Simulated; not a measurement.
# NiTi, r2SCAN: a self-consistent calculation at fixed positions

Program: an electronic-structure code (development build), plane waves with its own PAW datasets. The cell is a known structure type with other elements put in, at an estimated volume. It was generated, and needn't be a real material.

## Input

Lengths are in Å, energies in eV and positions fractional. Keys for the starting density, mixing and convergence are left out.

```yaml
crystal:
  lattice:
    - [2.650645, 0.0, 0.0]
    - [0.0, 2.650645, 0.0]
    - [0.0, 0.0, 3.595309]
  atoms:
    - { symbol: Ni, position: [0.0, 0.0, 0.0] }
    - { symbol: Ti, position: [0.5, 0.5, 0.5] }
kpoints:
  mp_grid: { grid: [7, 7, 5], shift: [0.5, 0.5, 0.5] }
magnetization:
  spin_polarized: false
scf:
  occupations: { method: fermi_dirac, width: 0.0259 }
  lower_state_search: "off"
hamiltonian:
  pseudopotentials: { kind: paw }
  xc: r2scan
basis:
  ecutwfc: 500
```

## Result

- Free energy: -8350.2540 eV per cell, -4175.1270 eV per atom (its zero depends on the PAW datasets)
- Energy extrapolated to zero smearing: -8350.2495 eV per cell
- Valence electrons: 30
- k-points at the start of the run: 30
- Spin: not polarised

Electrons near each atom are the smooth valence density's integral over a sphere (radii in Å: Ni 1.38, Ti 1.40). The spheres may overlap, only waves up to 11 Å⁻¹ are summed, and the values aren't ionic charges.

| Atom | Electrons |
|---|---|
| Ni 1 | 17.97 |
| Ti 2 | 11.25 |

Long-wave Fourier components of the smooth valence density, as its integral over the cell times exp(-iG·r), in electrons:

| h k l | d, Å | Re | Im |
|---|---|---|---|
| 0 0 1 | 3.595 | 6.41 | 0.00 |
| 0 1 0 | 2.651 | 6.24 | 0.00 |
| 1 0 0 | 2.651 | 6.24 | 0.00 |
| 0 1 1 | 2.134 | 16.2 | 0.00 |
| 0 1 -1 | 2.134 | 16.2 | 0.00 |
| 1 0 1 | 2.134 | 16.2 | 0.00 |
| 1 0 -1 | 2.134 | 16.2 | 0.00 |
| 1 1 0 | 1.874 | 14.2 | 0.00 |
| 1 -1 0 | 1.874 | 14.2 | 0.00 |
| 0 0 2 | 1.798 | 13.6 | 0.00 |
| 1 1 1 | 1.662 | 5.09 | 0.00 |
| 1 1 -1 | 1.662 | 5.09 | 0.00 |
| 1 -1 1 | 1.662 | 5.09 | 0.00 |
| 1 -1 -1 | 1.662 | 5.09 | 0.00 |

This state isn't known to be the ground state.
